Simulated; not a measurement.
# LuBi2F4Br, RPBE: a self-consistent calculation at fixed positions

Program: an electronic-structure code (development build), plane waves with its own PAW datasets. The cell is a known structure type with other elements put in, at an estimated volume. It was generated, and needn't be a real material.

## Input

Lengths are in Å, energies in eV and positions fractional. Keys for the starting density, mixing and convergence are left out.

```yaml
crystal:
  lattice:
    - [3.979675, 0.0, 0.0]
    - [0.0, 3.979675, 0.0]
    - [0.0, 0.0, 9.449759]
  atoms:
    - { symbol: Lu, position: [0.0, 0.0, 0.0] }
    - { symbol: Bi, position: [0.5, 0.5, 0.7293] }
    - { symbol: Bi, position: [0.5, 0.5, 0.2707] }
    - { symbol: F, position: [0.5, 0.0, 0.854] }
    - { symbol: F, position: [0.0, 0.5, 0.854] }
    - { symbol: F, position: [0.5, 0.0, 0.146] }
    - { symbol: F, position: [0.0, 0.5, 0.146] }
    - { symbol: Br, position: [0.0, 0.0, 0.5] }
kpoints:
  mp_grid: { grid: [5, 5, 2], shift: [0.5, 0.5, 0.0] }
magnetization:
  spin_polarized: false
scf:
  occupations: { method: fermi_dirac }
  lower_state_search: "off"
hamiltonian:
  pseudopotentials: { kind: paw }
  xc: rpbe
basis:
  ecutwfc: 420
```

## Result

- Free energy: -45600.3476 eV per cell, -5700.0435 eV per atom (its zero depends on the PAW datasets)
- Energy extrapolated to zero smearing: -45600.2549 eV per cell
- Valence electrons: 90
- k-points at the start of the run: 12
- Spin: not polarised

Electrons near each atom are the smooth valence density's integral over a sphere (radii in Å: Lu 1.40, Bi 1.40, F 0.96, Br 1.40). The spheres may overlap, only waves up to 11 Å⁻¹ are summed, and the values aren't ionic charges.

| Atom | Electrons |
|---|---|
| Lu 1 | 22.65 |
| Bi 2 | 12.72 |
| Bi 3 | 12.72 |
| F 4 | 6.75 |
| F 5 | 6.75 |
| F 6 | 6.75 |
| F 7 | 6.75 |
| Br 8 | 5.98 |

Long-wave Fourier components of the smooth valence density, as its integral over the cell times exp(-iG·r), in electrons:

| h k l | d, Å | Re | Im |
|---|---|---|---|
| 0 0 1 | 9.450 | 30.1 | 0.00 |
| 0 0 2 | 4.725 | -2.21 | 0.00 |
| 0 1 0 | 3.980 | 3.62 | 0.00 |
| 1 0 0 | 3.980 | 3.62 | 0.00 |
| 0 1 1 | 3.668 | 17.3 | 0.00 |
| 0 1 -1 | 3.668 | 17.3 | 0.00 |
| 1 0 1 | 3.668 | 17.3 | 0.00 |
| 1 0 -1 | 3.668 | 17.3 | 0.00 |
| 0 0 3 | 3.150 | 0.40 | 0.00 |
| 0 1 2 | 3.044 | 35.6 | 0.00 |
| 0 1 -2 | 3.044 | 35.6 | 0.00 |
| 1 0 2 | 3.044 | 35.6 | 0.00 |
| 1 0 -2 | 3.044 | 35.6 | 0.00 |
| 1 1 0 | 2.814 | 12.6 | 0.00 |

This state isn't known to be the ground state.
